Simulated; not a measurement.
# Ga4As, a composed functional: a self-consistent calculation at fixed positions

Program: an electronic-structure code (development build), plane waves with its own PAW datasets. The cell is a known structure type with other elements put in, at an estimated volume. It was generated, and needn't be a real material.

## Input

Lengths are in Å, energies in eV and positions fractional. Keys for the starting density, mixing and convergence are left out.

```yaml
crystal:
  lattice:
    - [0.0, 4.283377, 0.0]
    - [4.283377, 0.0, 0.0]
    - [2.141689, 2.141689, -5.077117]
  atoms:
    - { symbol: Ga, position: [0.75, 0.25, 0.5] }
    - { symbol: Ga, position: [0.25, 0.75, 0.5] }
    - { symbol: Ga, position: [0.377, 0.377, 0.246] }
    - { symbol: Ga, position: [0.623, 0.623, 0.754] }
    - { symbol: As, position: [0.0, 0.0, 0.0] }
kpoints:
  mp_grid: { grid: [5, 5, 4], shift: [0.0, 0.0, 0.5] }
magnetization:
  spin_polarized: false
scf:
  occupations: { method: fermi_dirac }
  lower_state_search: "off"
hamiltonian:
  pseudopotentials: { kind: paw }
  xc: { exchange: { b88: 0.28, pbe: 0.72 }, correlation: pbe }
basis:
  ecutwfc: 420
```

## Result

- Free energy: -20000.4524 eV per cell, -4000.0905 eV per atom (its zero depends on the PAW datasets)
- Energy extrapolated to zero smearing: -20000.4101 eV per cell
- Valence electrons: 67
- k-points at the start of the run: 30
- Spin: not polarised

Electrons near each atom are the smooth valence density's integral over a sphere (radii in Å: Ga 1.40, As 1.40). The spheres may overlap, only waves up to 11 Å⁻¹ are summed, and the values aren't ionic charges.

| Atom | Electrons |
|---|---|
| Ga 1 | 12.14 |
| Ga 2 | 12.14 |
| Ga 3 | 12.25 |
| Ga 4 | 12.25 |
| As 5 | 13.64 |

Long-wave Fourier components of the smooth valence density, as its integral over the cell times exp(-iG·r), in electrons:

| h k l | d, Å | Re | Im |
|---|---|---|---|
| 0 0 1 | 5.077 | -9.02 | 0.00 |
| 0 1 0 | 3.947 | -3.13 | 0.00 |
| 1 0 0 | 3.947 | -3.13 | 0.00 |
| 0 1 1 | 3.947 | -3.13 | 0.00 |
| 1 0 1 | 3.947 | -3.13 | 0.00 |
| 1 1 1 | 3.029 | 10.1 | 0.00 |
| 1 -1 0 | 3.029 | 10.1 | 0.00 |
| 0 1 -1 | 2.656 | 20.6 | 0.00 |
| 1 0 2 | 2.656 | 20.6 | 0.00 |
| 1 0 -1 | 2.656 | 20.6 | 0.00 |
| 0 1 2 | 2.656 | 20.6 | 0.00 |
| 1 1 0 | 2.601 | 26.0 | 0.00 |
| 1 1 2 | 2.601 | 26.0 | 0.00 |
| 1 -1 1 | 2.601 | 26.0 | 0.00 |

This state isn't known to be the ground state.
